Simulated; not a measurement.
# As2Hf2Cs2, a composed functional: a self-consistent calculation at fixed positions

Program: an electronic-structure code (development build), plane waves with its own PAW datasets. The cell is a known structure type with other elements put in, at an estimated volume. It was generated, and needn't be a real material.

## Input

Lengths are in Å, energies in eV and positions fractional. Keys for the starting density, mixing and convergence are left out.

```yaml
crystal:
  lattice:
    - [4.811119, 0.0, 0.0]
    - [0.0, 4.811119, 0.0]
    - [0.0, 0.0, 8.095171]
  atoms:
    - { symbol: As, position: [0.0, 0.5, 0.213] }
    - { symbol: As, position: [0.5, 0.0, 0.787] }
    - { symbol: Hf, position: [0.0, 0.0, 0.0] }
    - { symbol: Hf, position: [0.5, 0.5, 0.0] }
    - { symbol: Cs, position: [0.0, 0.5, 0.64] }
    - { symbol: Cs, position: [0.5, 0.0, 0.36] }
kpoints:
  mp_grid: { grid: [2, 2, 1], shift: [0, 0, 0] }
magnetization:
  spin_polarized: false
scf:
  occupations: { method: fermi_dirac, width: 0.0384 }
hamiltonian:
  pseudopotentials: { kind: paw }
  xc:
    exchange: pbe
    correlation: pbe
    exx: { coeff: 0.178, omega: 0.214 }
basis:
  ecutwfc: 420
```

## Result

The hybrid ran on the mesh above. Its free energy and density were then corrected to a 4×4×3 mesh, by adding the change that a PBE run showed between the two meshes.

- Free energy: -52506.3962 eV per cell, -8751.0660 eV per atom (its zero depends on the PAW datasets)
- Valence electrons: 100
- k-points at the start of the run: 3
- Spin: not polarised

Electrons near each atom are the smooth valence density's integral over a sphere (radii in Å: As 1.40, Hf 1.40, Cs 1.40). The spheres may overlap, only waves up to 11 Å⁻¹ are summed, and the values aren't ionic charges.

| Atom | Electrons |
|---|---|
| As 1 | 14.05 |
| As 2 | 14.05 |
| Hf 3 | 23.72 |
| Hf 4 | 23.72 |
| Cs 5 | 6.73 |
| Cs 6 | 6.73 |

Long-wave Fourier components of the smooth valence density, as its integral over the cell times exp(-iG·r), in electrons:

| h k l | d, Å | Re | Im |
|---|---|---|---|
| 0 0 1 | 8.095 | 45.6 | 0.00 |
| 0 1 1 | 4.136 | 0.00 | 15.9 |
| 0 1 -1 | 4.136 | 0.00 | -15.9 |
| 1 0 1 | 4.136 | 0.00 | -15.9 |
| 1 0 -1 | 4.136 | 0.00 | 15.9 |
| 0 0 2 | 4.048 | 17.6 | 0.00 |
| 1 1 0 | 3.402 | 7.81 | 0.00 |
| 1 -1 0 | 3.402 | 7.81 | 0.00 |
| 1 1 1 | 3.136 | 35.0 | 0.00 |
| 1 1 -1 | 3.136 | 35.0 | 0.00 |
| 1 -1 1 | 3.136 | 35.0 | 0.00 |
| 1 -1 -1 | 3.136 | 35.0 | 0.00 |
| 0 1 2 | 3.097 | 0.00 | 15.4 |
| 0 1 -2 | 3.097 | 0.00 | -15.4 |

This state isn't known to be the ground state.
